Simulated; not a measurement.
# O9P3KNi, a composed functional: a self-consistent calculation at fixed positions

Program: an electronic-structure code (development build), plane waves with its own PAW datasets. The cell matches entry 1526546 of the Crystallography Open Database, at 0.991 times its volume per atom.

## Input

Lengths are in Å, energies in eV and positions fractional. Keys for the starting density, mixing and convergence are left out.

```yaml
crystal:
  lattice:
    - [5.022548, 2.899769, 2.313652]
    - [-5.022548, 2.899769, 2.313652]
    - [0.0, -5.799538, 2.313652]
  atoms:
    - { symbol: O, position: [0.6401, 0.9022, 0.9425] }
    - { symbol: O, position: [0.9425, 0.6401, 0.9022] }
    - { symbol: O, position: [0.9022, 0.9425, 0.6401] }
    - { symbol: P, position: [0.4795, 0.0311, 0.8974] }
    - { symbol: P, position: [0.8974, 0.4795, 0.0311] }
    - { symbol: P, position: [0.0311, 0.8974, 0.4795] }
    - { symbol: O, position: [0.2751, 0.8695, 0.6217] }
    - { symbol: O, position: [0.6217, 0.2751, 0.8695] }
    - { symbol: O, position: [0.8695, 0.6217, 0.2751] }
    - { symbol: K, position: [0.4933, 0.4933, 0.4933] }
    - { symbol: O, position: [0.3653, 0.0995, 0.0686] }
    - { symbol: O, position: [0.0686, 0.3653, 0.0995] }
    - { symbol: O, position: [0.0995, 0.0686, 0.3653] }
    - { symbol: Ni, position: [0.0, 0.0, 0.0] }
kpoints:
  mp_grid: { grid: [4, 4, 4], shift: [0.0, 0.0, 0.0] }
magnetization:
  spin_polarized: false
scf:
  occupations: { method: fermi_dirac, width: 0.1121 }
  lower_state_search: "off"
hamiltonian:
  pseudopotentials: { kind: paw }
  xc: { exchange: { rpbe: 0.81, slater: 0.19 }, correlation: lda }
basis:
  ecutwfc: 420
```

## Result

- Free energy: -14862.1564 eV per cell, -1061.5826 eV per atom (its zero depends on the PAW datasets)
- Energy extrapolated to zero smearing: -14862.0060 eV per cell
- Valence electrons: 96
- k-points at the start of the run: 14
- Spin: not polarised

Electrons near each atom are the smooth valence density's integral over a sphere (radii in Å: O 0.95, P 1.39, K 1.40, Ni 1.38). The spheres may overlap, only waves up to 11 Å⁻¹ are summed, and the values aren't ionic charges.

| Atom | Electrons |
|---|---|
| O 1 | 5.97 |
| O 2 | 5.97 |
| O 3 | 5.97 |
| P 4 | 9.80 |
| P 5 | 9.80 |
| P 6 | 9.80 |
| O 7 | 6.06 |
| O 8 | 6.06 |
| O 9 | 6.06 |
| K 10 | 7.84 |
| O 11 | 5.96 |
| O 12 | 5.96 |
| O 13 | 5.96 |
| Ni 14 | 17.65 |

Long-wave Fourier components of the smooth valence density, as the integral over the cell of the density times exp(-iG·r), in electrons:

| h k l | d, Å | Re | Im |
|---|---|---|---|
| 0 0 1 | 5.426 | 22.6 | 2.72 |
| 0 1 0 | 5.426 | 22.6 | 2.72 |
| 1 0 0 | 5.426 | 22.6 | 2.72 |
| 0 1 -1 | 5.022 | 18.2 | -17.3 |
| 1 0 -1 | 5.022 | 18.2 | 17.3 |
| 1 -1 0 | 5.022 | 18.2 | -17.3 |
| 1 -1 1 | 3.686 | -4.97 | -6.25 |
| 1 -1 -1 | 3.686 | -4.97 | 6.25 |
| 1 1 -1 | 3.686 | -4.97 | -6.25 |
| 0 1 1 | 3.223 | 7.04 | -0.57 |
| 1 0 1 | 3.223 | 7.04 | -0.57 |
| 1 1 0 | 3.223 | 7.04 | -0.57 |
| 0 1 -2 | 2.971 | 13.8 | 1.37 |
| 0 2 -1 | 2.971 | 16.1 | 0.15 |

This state isn't known to be the ground state. Spin polarisation was switched off, and a magnetic state may lie much lower.
